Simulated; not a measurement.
# Cu2Se2O6, PBE with spin-orbit coupling: a self-consistent calculation at fixed positions

Program: an electronic-structure code (development build), plane waves with its own PAW datasets. The cell is a known structure type with other elements put in, at an estimated volume. It was generated, and needn't be a real material.

## Input

Lengths are in Å, energies in eV and positions fractional. Keys for the starting density, mixing and convergence are left out.

```yaml
crystal:
  lattice:
    - [4.206872, 0.0, 0.0]
    - [0.0, 5.104965, 0.0]
    - [-1.749309, 0.0, 5.887843]
  atoms:
    - { symbol: Cu, position: [0.6386, 0.25, 0.3011] }
    - { symbol: Cu, position: [0.3614, 0.75, 0.6989] }
    - { symbol: Se, position: [0.0847, 0.75, 0.1634] }
    - { symbol: Se, position: [0.9153, 0.25, 0.8366] }
    - { symbol: O, position: [0.704, 0.75, 0.124] }
    - { symbol: O, position: [0.296, 0.25, 0.876] }
    - { symbol: O, position: [0.199, 0.512, 0.338] }
    - { symbol: O, position: [0.801, 0.012, 0.662] }
    - { symbol: O, position: [0.801, 0.488, 0.662] }
    - { symbol: O, position: [0.199, 0.988, 0.338] }
kpoints:
  mp_grid: { grid: [5, 4, 3], shift: [0.5, 0.5, 0.5] }
magnetization:
  noncollinear: true
  spin_orbit: true
scf:
  occupations: { method: fermi_dirac }
hamiltonian:
  pseudopotentials: { kind: paw_fr }
  xc: pbe
basis:
  ecutwfc: 420
```

## Result

- Free energy: -27579.9408 eV per cell, -2757.9941 eV per atom (its zero depends on the PAW datasets)
- Energy extrapolated to zero smearing: -27579.7672 eV per cell
- Valence electrons: 106
- k-points at the start of the run: 16
- Spin: spinor wavefunctions, with every site's spin moment under 0.01 μB

Electrons near each atom are the smooth valence density's integral over a sphere (radii in Å: Cu 1.40, Se 1.40, O 0.95). The spheres may overlap, only waves up to 11 Å⁻¹ are summed, and the values aren't ionic charges.

| Atom | Electrons |
|---|---|
| Cu 1 | 17.78 |
| Cu 2 | 17.78 |
| Se 3 | 18.26 |
| Se 4 | 18.26 |
| O 5 | 5.91 |
| O 6 | 5.91 |
| O 7 | 5.82 |
| O 8 | 5.82 |
| O 9 | 5.82 |
| O 10 | 5.82 |

Long-wave Fourier components of the smooth valence density, as the integral over the cell of the density times exp(-iG·r), in electrons:

| h k l | d, Å | Re | Im |
|---|---|---|---|
| 0 0 1 | 5.888 | -0.29 | 0.00 |
| 1 0 0 | 4.033 | 4.08 | 0.00 |
| 1 0 -1 | 3.882 | 8.96 | 0.00 |
| 0 1 1 | 3.857 | -0.99 | 0.00 |
| 0 1 -1 | 3.857 | 0.99 | 0.00 |
| 1 1 0 | 3.164 | 26.2 | 0.00 |
| 1 -1 0 | 3.164 | -26.2 | 0.00 |
| 1 1 -1 | 3.090 | -40.5 | 0.00 |
| 1 -1 -1 | 3.090 | 40.5 | 0.00 |
| 1 0 1 | 2.958 | 14.0 | 0.00 |
| 0 0 2 | 2.944 | -40.3 | 0.00 |
| 1 0 -2 | 2.785 | 3.47 | 0.00 |
| 1 1 1 | 2.559 | 21.8 | 0.00 |
| 1 -1 1 | 2.559 | -21.8 | 0.00 |

A later search on this cell and these settings reached a state 2.6 meV per atom lower, so the state above isn't the ground state.
